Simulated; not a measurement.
# Pb2Ni3S2, revPBE0: a self-consistent calculation at fixed positions

Program: an electronic-structure code (development build), plane waves with its own PAW datasets. The cell is strained, with displaced atoms. It was generated, and needn't be a real material.

## Input

Lengths are in Å, energies in eV and positions fractional. Keys for the starting density, mixing and convergence are left out.

```yaml
crystal:
  lattice:
    - [2.827006, -1.555438, -4.380924]
    - [0.0629, 3.35943, -4.430279]
    - [2.738499, 1.57697, 4.319112]
  atoms:
    - { symbol: Pb, position: [0.001266, 0.005536, 0.99916] }
    - { symbol: Pb, position: [0.502202, 0.491296, 0.496753] }
    - { symbol: Ni, position: [0.503769, 0.997592, 0.492545] }
    - { symbol: Ni, position: [0.00046, 0.497681, 0.49766] }
    - { symbol: Ni, position: [0.99501, 0.002393, 0.503707] }
    - { symbol: S, position: [0.285694, 0.283881, 0.858854] }
    - { symbol: S, position: [0.71949, 0.712043, 0.142412] }
kpoints:
  mp_grid: { grid: [2, 2, 2], shift: [0, 0, 0] }
magnetization:
  spin_polarized: false
scf:
  occupations: { method: fermi_dirac }
hamiltonian:
  pseudopotentials: { kind: paw }
  xc: revpbe0
total_charge: 2
basis:
  ecutwfc: 420
```

## Result

The hybrid ran on the mesh above. Its free energy and density were then corrected to a 4×4×4 mesh, by adding the change that a revPBE run showed between the two meshes.

- Free energy: -43187.9960 eV per cell, -6169.7137 eV per atom (its zero depends on the PAW datasets)
- Valence electrons: 92
- k-points at the start of the run: 8
- Spin: not polarised

Electrons near each atom are the smooth valence density's integral over a sphere (radii in Å: Pb 1.40, Ni 1.38, S 1.32). The spheres may overlap, only waves up to 11 Å⁻¹ are summed, and the values aren't ionic charges.

| Atom | Electrons |
|---|---|
| Pb 1 | 11.77 |
| Pb 2 | 11.84 |
| Ni 3 | 17.63 |
| Ni 4 | 17.66 |
| Ni 5 | 17.62 |
| S 6 | 5.22 |
| S 7 | 5.25 |

Long-wave Fourier components of the smooth valence density, as its integral over the cell times exp(-iG·r), in electrons:

| h k l | d, Å | Re | Im |
|---|---|---|---|
| 0 1 0 | 4.661 | 13.9 | -1.18 |
| 1 0 0 | 4.537 | 14.0 | 0.91 |
| 0 0 1 | 4.504 | -42.0 | -0.77 |
| 1 1 -1 | 4.374 | 13.6 | -2.22 |
| 1 1 0 | 3.974 | -3.09 | 0.21 |
| 0 1 -1 | 3.884 | -3.03 | 0.19 |
| 1 0 -1 | 3.876 | -3.01 | -2.00 |
| 0 1 1 | 2.836 | 3.64 | 0.44 |
| 1 -1 0 | 2.818 | 5.25 | 0.95 |
| 1 0 1 | 2.782 | 3.39 | 0.00 |
| 1 2 -1 | 2.773 | 4.91 | -1.01 |
| 2 1 -1 | 2.718 | 4.69 | -0.38 |
| 1 1 -2 | 2.675 | 2.72 | 2.06 |
| 1 2 0 | 2.425 | 14.1 | -0.74 |

This state isn't known to be the ground state.
